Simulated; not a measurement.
# ScRh3, PBE: a self-consistent calculation at fixed positions

Program: an electronic-structure code (development build), plane waves with its own PAW datasets. The cell matches entry 2310176 of the Crystallography Open Database, at 0.985 times its volume per atom.

## Input

Lengths are in Å, energies in eV and positions fractional. Keys for the starting density, mixing and convergence are left out.

```yaml
crystal:
  lattice:
    - [3.880015, 0.0, 0.0]
    - [0.0, 3.880015, 0.0]
    - [0.0, 0.0, 3.880015]
  atoms:
    - { symbol: Sc, position: [0.0, 0.0, 0.0] }
    - { symbol: Rh, position: [0.0, 0.5, 0.5] }
    - { symbol: Rh, position: [0.5, 0.0, 0.5] }
    - { symbol: Rh, position: [0.5, 0.5, 0.0] }
kpoints:
  mp_grid: { grid: [5, 5, 5], shift: [0.5, 0.5, 0.5] }
magnetization:
  spin_polarized: false
scf:
  occupations: { method: fermi_dirac }
  lower_state_search: "off"
hamiltonian:
  pseudopotentials: { kind: paw }
  xc: pbe
basis:
  ecutwfc: 420
```

## Result

- Free energy: -21346.9125 eV per cell, -5336.7281 eV per atom (its zero depends on the PAW datasets)
- Energy extrapolated to zero smearing: -21346.8547 eV per cell
- Valence electrons: 62
- k-points at the start of the run: 10
- Spin: not polarised

Electrons near each atom are the smooth valence density's integral over a sphere (radii in Å: Sc 1.40, Rh 1.40). The spheres may overlap, only waves up to 11 Å⁻¹ are summed, and the values aren't ionic charges.

| Atom | Electrons |
|---|---|
| Sc 1 | 9.96 |
| Rh 2 | 16.41 |
| Rh 3 | 16.41 |
| Rh 4 | 16.41 |

Long-wave Fourier components of the smooth valence density, as its integral over the cell times exp(-iG·r), in electrons:

| h k l | d, Å | Re | Im |
|---|---|---|---|
| 0 0 1 | 3.880 | -5.07 | 0.00 |
| 0 1 0 | 3.880 | -5.07 | 0.00 |
| 1 0 0 | 3.880 | -5.07 | 0.00 |
| 0 1 1 | 2.744 | -4.02 | 0.00 |
| 0 1 -1 | 2.744 | -4.02 | 0.00 |
| 1 0 1 | 2.744 | -4.02 | 0.00 |
| 1 0 -1 | 2.744 | -4.02 | 0.00 |
| 1 1 0 | 2.744 | -4.02 | 0.00 |
| 1 -1 0 | 2.744 | -4.02 | 0.00 |
| 1 1 1 | 2.240 | 28.1 | 0.00 |
| 1 1 -1 | 2.240 | 28.1 | 0.00 |
| 1 -1 1 | 2.240 | 28.1 | 0.00 |
| 1 -1 -1 | 2.240 | 28.1 | 0.00 |
| 0 0 2 | 1.940 | 22.9 | 0.00 |

This state isn't known to be the ground state.
